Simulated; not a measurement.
# K3Br3Sb2Be2Na2, a composed functional: a self-consistent calculation at fixed positions

Program: an electronic-structure code (development build), plane waves with its own PAW datasets. The cell is a stack of two films. It was generated, and needn't be a real material.

## Input

Lengths are in Å, energies in eV and positions fractional. Keys for the starting density, mixing and convergence are left out.

```yaml
crystal:
  lattice:
    - [4.40462, -0.033046, -0.038594]
    - [-0.082969, 10.982535, 0.004569]
    - [-0.073523, 0.003467, 8.41282]
  atoms:
    - { symbol: K, position: [0.671987, 0.594843, 0.387237] }
    - { symbol: K, position: [0.64639, 0.929337, 0.389964] }
    - { symbol: K, position: [0.678556, 0.2876, 0.372086] }
    - { symbol: Br, position: [0.140039, 0.756562, 0.191145] }
    - { symbol: Br, position: [0.169591, 0.096811, 0.173148] }
    - { symbol: Br, position: [0.16435, 0.411294, 0.196396] }
    - { symbol: Sb, position: [0.461544, 0.958612, 0.780436] }
    - { symbol: Sb, position: [0.930658, 0.454566, 0.714609] }
    - { symbol: Be, position: [0.492961, 0.460434, 0.78204] }
    - { symbol: Be, position: [0.975, 0.979685, 0.664762] }
    - { symbol: Na, position: [0.964321, 0.726196, 0.943918] }
    - { symbol: Na, position: [0.031582, 0.220199, 0.907296] }
kpoints:
  mp_grid: { grid: [4, 2, 2], shift: [0.0, 0.0, 0.0] }
magnetization:
  spin_polarized: false
scf:
  occupations: { method: fermi_dirac }
  lower_state_search: "off"
hamiltonian:
  pseudopotentials: { kind: paw }
  xc: { exchange: pbe, correlation: pbe }
basis:
  ecutwfc: 420
```

## Result

- Free energy: -29095.9508 eV per cell, -2424.6626 eV per atom (its zero depends on the PAW datasets)
- Energy extrapolated to zero smearing: -29095.9464 eV per cell
- Valence electrons: 100
- k-points at the start of the run: 12
- Spin: not polarised

Electrons near each atom are the smooth valence density's integral over a sphere (radii in Å: K 1.40, Br 1.40, Sb 1.40, Be 1.31, Na 1.40). The spheres may overlap, only waves up to 11 Å⁻¹ are summed, and the values aren't ionic charges.

| Atom | Electrons |
|---|---|
| K 1 | 7.84 |
| K 2 | 7.85 |
| K 3 | 7.86 |
| Br 4 | 6.20 |
| Br 5 | 6.10 |
| Br 6 | 6.12 |
| Sb 7 | 13.13 |
| Sb 8 | 13.35 |
| Be 9 | 1.86 |
| Be 10 | 1.58 |
| Na 11 | 8.46 |
| Na 12 | 8.23 |

Long-wave Fourier components of the smooth valence density, as its integral over the cell times exp(-iG·r), in electrons:

| h k l | d, Å | Re | Im |
|---|---|---|---|
| 0 1 0 | 10.982 | -0.79 | -1.09 |
| 0 0 1 | 8.412 | 3.47 | 3.97 |
| 0 1 1 | 6.680 | 6.96 | 2.74 |
| 0 1 -1 | 6.676 | 4.65 | -0.60 |
| 0 2 0 | 5.491 | 8.89 | 11.3 |
| 0 2 1 | 4.599 | -23.1 | 9.39 |
| 0 2 -1 | 4.597 | -6.08 | -22.9 |
| 1 0 0 | 4.404 | 12.0 | 7.29 |
| 0 0 2 | 4.206 | -21.3 | 19.4 |
| 1 -1 0 | 4.109 | -16.9 | -3.54 |
| 1 1 0 | 4.066 | -20.0 | -14.5 |
| 1 0 -1 | 3.930 | 18.7 | -22.3 |
| 0 1 2 | 3.929 | 0.07 | 10.1 |
| 0 1 -2 | 3.927 | 1.51 | -1.73 |

This state isn't known to be the ground state.
